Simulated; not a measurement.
# F6Rb2Na, r2SCAN: a self-consistent calculation at fixed positions

Program: an electronic-structure code (development build), plane waves with its own PAW datasets. The cell is a crystal's, with a point defect. It was generated, and needn't be a real material.

## Input

Lengths are in Å, energies in eV and positions fractional. Keys for the starting density, mixing and convergence are left out.

```yaml
crystal:
  lattice:
    - [0.00282, 4.238407, 4.24376]
    - [4.240449, -0.002915, 4.249495]
    - [4.240867, 4.244559, -0.003332]
  atoms:
    - { symbol: F, position: [0.707816, 0.208806, 0.272014] }
    - { symbol: F, position: [0.218437, 0.776004, 0.253829] }
    - { symbol: F, position: [0.298149, 0.702288, 0.766777] }
    - { symbol: F, position: [0.728749, 0.264022, 0.802777] }
    - { symbol: F, position: [0.249614, 0.198188, 0.850763] }
    - { symbol: F, position: [0.795624, 0.735157, 0.245378] }
    - { symbol: Rb, position: [0.20071, 0.307243, 0.252651] }
    - { symbol: Rb, position: [0.715254, 0.713528, 0.763088] }
    - { symbol: Na, position: [0.464939, 0.527069, 0.488718] }
kpoints:
  mp_grid: { grid: [4, 4, 4], shift: [0.0, 0.5, 0.0] }
magnetization:
  spin_polarized: false
scf:
  occupations: { method: fermi_dirac, width: 0.0108 }
  lower_state_search: "off"
hamiltonian:
  pseudopotentials: { kind: paw }
  xc: r2scan
total_charge: -1
basis:
  ecutwfc: 500
```

## Result

- Free energy: -12900.0852 eV per cell, -1433.3428 eV per atom (its zero depends on the PAW datasets)
- Energy extrapolated to zero smearing: -12900.0762 eV per cell
- Valence electrons: 70
- k-points at the start of the run: 32
- Spin: not polarised

Electrons near each atom are the smooth valence density's integral over a sphere (radii in Å: F 0.96, Rb 1.40, Na 1.40). The spheres may overlap, only waves up to 11 Å⁻¹ are summed, and the values aren't ionic charges.

| Atom | Electrons |
|---|---|
| F 1 | 6.59 |
| F 2 | 6.61 |
| F 3 | 6.66 |
| F 4 | 6.57 |
| F 5 | 6.58 |
| F 6 | 6.61 |
| Rb 7 | 7.52 |
| Rb 8 | 7.52 |
| Na 9 | 8.75 |

Long-wave Fourier components of the smooth valence density, as its integral over the cell times exp(-iG·r), in electrons:

| h k l | d, Å | Re | Im |
|---|---|---|---|
| 0 0 1 | 4.904 | -1.46 | -2.16 |
| 0 1 0 | 4.903 | -9.59 | 1.79 |
| 1 1 1 | 4.899 | -0.75 | -0.10 |
| 1 0 0 | 4.894 | -8.33 | -1.69 |
| 1 1 0 | 4.248 | 8.57 | 0.96 |
| 1 0 1 | 4.243 | 6.63 | -7.24 |
| 0 1 1 | 4.239 | 7.94 | -6.30 |
| 0 1 -1 | 3.005 | 5.14 | -2.85 |
| 1 2 1 | 3.002 | 3.71 | -6.66 |
| 1 1 2 | 3.000 | 2.73 | -0.01 |
| 1 0 -1 | 3.000 | 4.75 | 4.62 |
| 2 1 1 | 2.999 | 2.34 | 10.4 |
| 1 -1 0 | 2.998 | 3.43 | 1.24 |
| 1 2 0 | 2.563 | -3.90 | 1.51 |

This state isn't known to be the ground state.
